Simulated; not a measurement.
# Ta4Te4S4Ga, a composed functional: a self-consistent calculation at fixed positions

Program: an electronic-structure code (development build), plane waves with its own PAW datasets. The cell is a known structure type with other elements put in, then strained and with its atoms displaced. It was generated, and needn't be a real material.

## Input

Lengths are in Å, energies in eV and positions fractional. Keys for the starting density, mixing and convergence are left out.

```yaml
crystal:
  lattice:
    - [0.254755, 5.415077, 5.237051]
    - [5.38788, 0.131263, 5.360542]
    - [5.547663, 5.698352, -0.02852]
  atoms:
    - { symbol: Ta, position: [0.575328, 0.614556, 0.629802] }
    - { symbol: Ta, position: [0.191835, 0.641181, 0.569443] }
    - { symbol: Ta, position: [0.58886, 0.597014, 0.207165] }
    - { symbol: Ta, position: [0.623092, 0.180648, 0.578815] }
    - { symbol: Te, position: [0.837114, 0.896304, 0.837733] }
    - { symbol: Te, position: [0.419325, 0.866271, 0.888247] }
    - { symbol: Te, position: [0.863506, 0.814308, 0.429681] }
    - { symbol: Te, position: [0.862126, 0.417712, 0.861901] }
    - { symbol: S, position: [0.387258, 0.348766, 0.370919] }
    - { symbol: S, position: [0.901929, 0.385227, 0.358646] }
    - { symbol: S, position: [0.342769, 0.367424, 0.919287] }
    - { symbol: S, position: [0.396254, 0.917347, 0.347085] }
    - { symbol: Ga, position: [0.021489, 0.00837, 0.992033] }
kpoints:
  mp_grid: { grid: [3, 3, 3], shift: [0.5, 0.0, 0.5] }
magnetization:
  spin_polarized: false
scf:
  occupations: { method: fermi_dirac, width: 0.0692 }
  lower_state_search: "off"
hamiltonian:
  pseudopotentials: { kind: paw }
  xc: { exchange: b88, correlation: pbe }
basis:
  ecutwfc: 420
```

## Result

- Free energy: -75298.0513 eV per cell, -5792.1578 eV per atom (its zero depends on the PAW datasets)
- Energy extrapolated to zero smearing: -75297.9903 eV per cell
- Valence electrons: 153
- k-points at the start of the run: 14
- Spin: not polarised

Electrons near each atom are the smooth valence density's integral over a sphere (radii in Å: Ta 1.40, Te 1.40, S 1.32, Ga 1.40). The spheres may overlap, only waves up to 11 Å⁻¹ are summed, and the values aren't ionic charges.

| Atom | Electrons |
|---|---|
| Ta 1 | 11.09 |
| Ta 2 | 11.14 |
| Ta 3 | 11.22 |
| Ta 4 | 11.15 |
| Te 5 | 14.29 |
| Te 6 | 14.39 |
| Te 7 | 14.37 |
| Te 8 | 14.29 |
| S 9 | 5.38 |
| S 10 | 5.26 |
| S 11 | 5.14 |
| S 12 | 5.30 |
| Ga 13 | 12.14 |

Long-wave Fourier components of the smooth valence density, as its integral over the cell times exp(-iG·r), in electrons:

| h k l | d, Å | Re | Im |
|---|---|---|---|
| 0 0 1 | 6.385 | -3.14 | 24.1 |
| 1 1 1 | 6.344 | -1.11 | -29.2 |
| 0 1 0 | 6.146 | 0.36 | 27.2 |
| 1 0 0 | 5.958 | -4.20 | 24.7 |
| 1 0 1 | 5.477 | 3.78 | -0.66 |
| 0 1 1 | 5.328 | 12.7 | -0.08 |
| 1 1 0 | 5.311 | 10.3 | -2.93 |
| 1 1 2 | 3.975 | 13.4 | -2.81 |
| 0 1 -1 | 3.870 | 15.9 | -10.1 |
| 1 2 1 | 3.799 | 10.7 | 0.64 |
| 2 1 1 | 3.758 | 16.0 | -0.32 |
| 1 0 -1 | 3.725 | 15.0 | -5.67 |
| 1 -1 0 | 3.680 | 10.5 | 1.34 |
| 1 0 2 | 3.379 | 4.97 | 8.51 |

This state isn't known to be the ground state.
